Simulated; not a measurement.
# La2Te8, r2SCAN: a self-consistent calculation at fixed positions

Program: an electronic-structure code (development build), plane waves with its own PAW datasets. The cell is a known structure type with other elements put in, at an estimated volume. It was generated, and needn't be a real material.

## Input

Lengths are in Å, energies in eV and positions fractional. Keys for the starting density, mixing and convergence are left out.

```yaml
crystal:
  lattice:
    - [6.686066, 0.0, 0.0]
    - [0.0, 6.686066, 0.0]
    - [0.0, 0.0, 7.033795]
  atoms:
    - { symbol: La, position: [0.0, 0.0, 0.25] }
    - { symbol: La, position: [0.0, 0.0, 0.75] }
    - { symbol: Te, position: [0.1425, 0.3316, 0.0] }
    - { symbol: Te, position: [0.6684, 0.1425, 0.0] }
    - { symbol: Te, position: [0.8575, 0.6684, 0.0] }
    - { symbol: Te, position: [0.3316, 0.8575, 0.0] }
    - { symbol: Te, position: [0.8575, 0.3316, 0.5] }
    - { symbol: Te, position: [0.3316, 0.1425, 0.5] }
    - { symbol: Te, position: [0.1425, 0.6684, 0.5] }
    - { symbol: Te, position: [0.6684, 0.8575, 0.5] }
kpoints:
  mp_grid: { grid: [3, 3, 3], shift: [0.0, 0.0, 0.0] }
magnetization:
  spin_polarized: false
scf:
  occupations: { method: methfessel_paxton, width: 0.0688 }
  lower_state_search: "off"
hamiltonian:
  pseudopotentials: { kind: paw }
  xc: r2scan
basis:
  ecutwfc: 500
```

## Result

- Free energy: -68491.4326 eV per cell, -6849.1433 eV per atom (its zero depends on the PAW datasets)
- Energy extrapolated to zero smearing: -68491.4303 eV per cell
- Valence electrons: 150
- k-points at the start of the run: 6
- Spin: not polarised

Electrons near each atom are the smooth valence density's integral over a sphere (radii in Å: La 1.40, Te 1.40). The spheres may overlap, only waves up to 11 Å⁻¹ are summed, and the values aren't ionic charges.

| Atom | Electrons |
|---|---|
| La 1 | 8.56 |
| La 2 | 8.56 |
| Te 3 | 14.13 |
| Te 4 | 14.13 |
| Te 5 | 14.13 |
| Te 6 | 14.13 |
| Te 7 | 14.13 |
| Te 8 | 14.13 |
| Te 9 | 14.13 |
| Te 10 | 14.13 |

Long-wave Fourier components of the smooth valence density, as its integral over the cell times exp(-iG·r), in electrons:

| h k l | d, Å | Re | Im |
|---|---|---|---|
| 0 1 0 | 6.686 | 24.9 | 0.00 |
| 1 0 0 | 6.686 | 24.9 | 0.00 |
| 1 1 0 | 4.728 | -16.6 | 0.00 |
| 1 -1 0 | 4.728 | -16.6 | 0.00 |
| 0 0 2 | 3.517 | 74.1 | 0.00 |
| 0 2 0 | 3.343 | -20.7 | 0.00 |
| 2 0 0 | 3.343 | -20.7 | 0.00 |
| 0 1 2 | 3.113 | -3.25 | 0.00 |
| 0 1 -2 | 3.113 | -3.25 | 0.00 |
| 1 0 2 | 3.113 | -3.25 | 0.00 |
| 1 0 -2 | 3.113 | -3.25 | 0.00 |
| 1 2 0 | 2.990 | -0.32 | 0.00 |
| 1 -2 0 | 2.990 | -0.32 | 0.00 |
| 2 1 0 | 2.990 | -0.32 | 0.00 |

This state isn't known to be the ground state.
